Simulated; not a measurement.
# SiB2O6Pd, PBE +U: a self-consistent calculation at fixed positions

Program: an electronic-structure code (development build), plane waves with its own PAW datasets. The cell is a known structure type with other elements put in, at an estimated volume. It was generated, and needn't be a real material.

## Input

Lengths are in Å, energies in eV and positions fractional. Keys for the starting density, mixing and convergence are left out.

```yaml
crystal:
  lattice:
    - [2.258035, 3.91103, 0.0]
    - [-2.258035, 3.91103, 0.0]
    - [-2.258035, 1.303673, 4.774801]
  atoms:
    - { symbol: Si, position: [0.5, 0.0, 0.5] }
    - { symbol: B, position: [0.27, 0.46, 0.81] }
    - { symbol: B, position: [0.73, 0.54, 0.19] }
    - { symbol: O, position: [0.524, 0.243, 0.735] }
    - { symbol: O, position: [0.233, 0.789, 0.735] }
    - { symbol: O, position: [0.978, 0.498, 0.735] }
    - { symbol: O, position: [0.476, 0.757, 0.265] }
    - { symbol: O, position: [0.767, 0.211, 0.265] }
    - { symbol: O, position: [0.022, 0.502, 0.265] }
    - { symbol: Pd, position: [0.0, 0.0, 0.0] }
kpoints:
  mp_grid: { grid: [5, 5, 4], shift: [0.0, 0.5, 0.5] }
magnetization:
  spin_polarized: true
scf:
  occupations: { method: fermi_dirac }
hamiltonian:
  pseudopotentials: { kind: paw }
  xc: pbe
  hubbard:
    projectors: all-electron-ortho-atomic
    sites: [{ species: Pd, l: d, u_eff: 1.02 }]
    double_counting: amf
basis:
  ecutwfc: 420
```

## Result

- Free energy: -11321.5797 eV per cell, -1132.1580 eV per atom (its zero depends on the PAW datasets)
- Energy extrapolated to zero smearing: -11321.5625 eV per cell
- Valence electrons: 64
- k-points at the start of the run: 50
- Spin: collinear
- Total spin moment of the cell: about 1.9 μB

Electrons near each atom are the smooth valence density's integral over a sphere (radii in Å: Si 1.40, B 1.15, O 0.95, Pd 1.40). The spheres may overlap, only waves up to 11 Å⁻¹ are summed, and the values aren't ionic charges. The spin moments are the program's own, from other spheres that don't overlap.

| Atom | Electrons | Spin moment, μB |
|---|---|---|
| Si 1 | 3.54 | 0.05 |
| B 2 | 6.65 | 0.01 |
| B 3 | 6.65 | 0.01 |
| O 4 | 5.98 | 0.07 |
| O 5 | 5.98 | 0.07 |
| O 6 | 5.98 | 0.07 |
| O 7 | 5.98 | 0.07 |
| O 8 | 5.98 | 0.07 |
| O 9 | 5.98 | 0.07 |
| Pd 10 | 17.75 | 1.11 |

Eigenvalues of the Hubbard occupation matrices (spin up; spin down):

- Pd 10 4d: 0.94 0.94 0.99 0.99 0.99; 0.38 0.38 0.98 0.98 0.99

Long-wave Fourier components of the smooth valence density, as its integral over the cell times exp(-iG·r), in electrons:

| h k l | d, Å | Re | Im |
|---|---|---|---|
| 0 0 1 | 4.775 | 11.1 | 0.00 |
| 1 0 0 | 3.773 | 12.6 | 0.00 |
| 1 1 0 | 3.773 | 12.6 | 0.00 |
| 0 1 1 | 3.773 | 12.7 | 0.00 |
| 1 0 -1 | 3.433 | 4.18 | 0.00 |
| 1 1 1 | 3.433 | 4.18 | 0.00 |
| 0 1 0 | 3.433 | 4.18 | 0.00 |
| 0 1 2 | 2.641 | 18.4 | 0.00 |
| 1 0 1 | 2.641 | 18.4 | 0.00 |
| 1 1 -1 | 2.641 | 18.4 | 0.00 |
| 0 0 2 | 2.387 | -13.8 | 0.00 |
| 1 0 -2 | 2.311 | 8.22 | 0.00 |
| 1 1 2 | 2.311 | 8.22 | 0.00 |
| 0 1 -1 | 2.311 | 8.22 | 0.00 |

This state isn't known to be the ground state.
